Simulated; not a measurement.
# K2Au2S2, PBE: a self-consistent calculation at fixed positions

Program: an electronic-structure code (development build), plane waves with its own PAW datasets. The cell is strained, with displaced atoms. It was generated, and needn't be a real material.

## Input

Lengths are in Å, energies in eV and positions fractional. Keys for the starting density, mixing and convergence are left out.

```yaml
crystal:
  lattice:
    - [3.055723, 3.919191, -0.073]
    - [3.010219, -3.882648, 0.045506]
    - [0.028436, 0.098428, -6.619834]
  atoms:
    - { symbol: K, position: [0.408368, 0.652376, 0.752098] }
    - { symbol: K, position: [0.684522, 0.395973, 0.21377] }
    - { symbol: Au, position: [0.954218, 0.993713, 0.98008] }
    - { symbol: Au, position: [0.015125, 0.958885, 0.524929] }
    - { symbol: S, position: [0.776968, 0.14704, 0.784581] }
    - { symbol: S, position: [0.193702, 0.743801, 0.262429] }
kpoints:
  mp_grid: { grid: [4, 4, 3], shift: [0.0, 0.5, 0.0] }
magnetization:
  spin_polarized: false
scf:
  occupations: { method: fermi_dirac }
  lower_state_search: "off"
hamiltonian:
  pseudopotentials: { kind: paw }
  xc: pbe
basis:
  ecutwfc: 420
```

## Result

- Free energy: -31179.4427 eV per cell, -5196.5738 eV per atom (its zero depends on the PAW datasets)
- Energy extrapolated to zero smearing: -31179.4427 eV per cell
- Valence electrons: 68
- k-points at the start of the run: 24
- Spin: not polarised

Electrons near each atom are the smooth valence density's integral over a sphere (radii in Å: K 1.40, Au 1.40, S 1.32). The spheres may overlap, only waves up to 11 Å⁻¹ are summed, and the values aren't ionic charges.

| Atom | Electrons |
|---|---|
| K 1 | 7.91 |
| K 2 | 7.92 |
| Au 3 | 18.43 |
| Au 4 | 17.97 |
| S 5 | 6.50 |
| S 6 | 5.39 |

Long-wave Fourier components of the smooth valence density, as the integral over the cell of the density times exp(-iG·r), in electrons:

| h k l | d, Å | Re | Im |
|---|---|---|---|
| 0 0 1 | 6.617 | 2.59 | 4.82 |
| 1 0 0 | 4.815 | 24.2 | 5.69 |
| 0 1 0 | 4.761 | 23.6 | 6.95 |
| 1 0 1 | 3.941 | 0.29 | 8.14 |
| 1 -1 0 | 3.899 | 19.3 | 0.36 |
| 0 1 -1 | 3.886 | 2.48 | -12.2 |
| 1 0 -1 | 3.847 | -2.53 | 7.10 |
| 0 1 1 | 3.844 | -2.82 | 2.68 |
| 1 -1 1 | 3.404 | -13.9 | 12.9 |
| 1 -1 -1 | 3.316 | 13.3 | 1.12 |
| 0 0 2 | 3.309 | 7.89 | -1.25 |
| 1 1 0 | 3.033 | 36.5 | 3.58 |
| 1 1 1 | 2.766 | -0.48 | 4.55 |
| 1 0 2 | 2.760 | 25.1 | 1.07 |

This state isn't known to be the ground state.
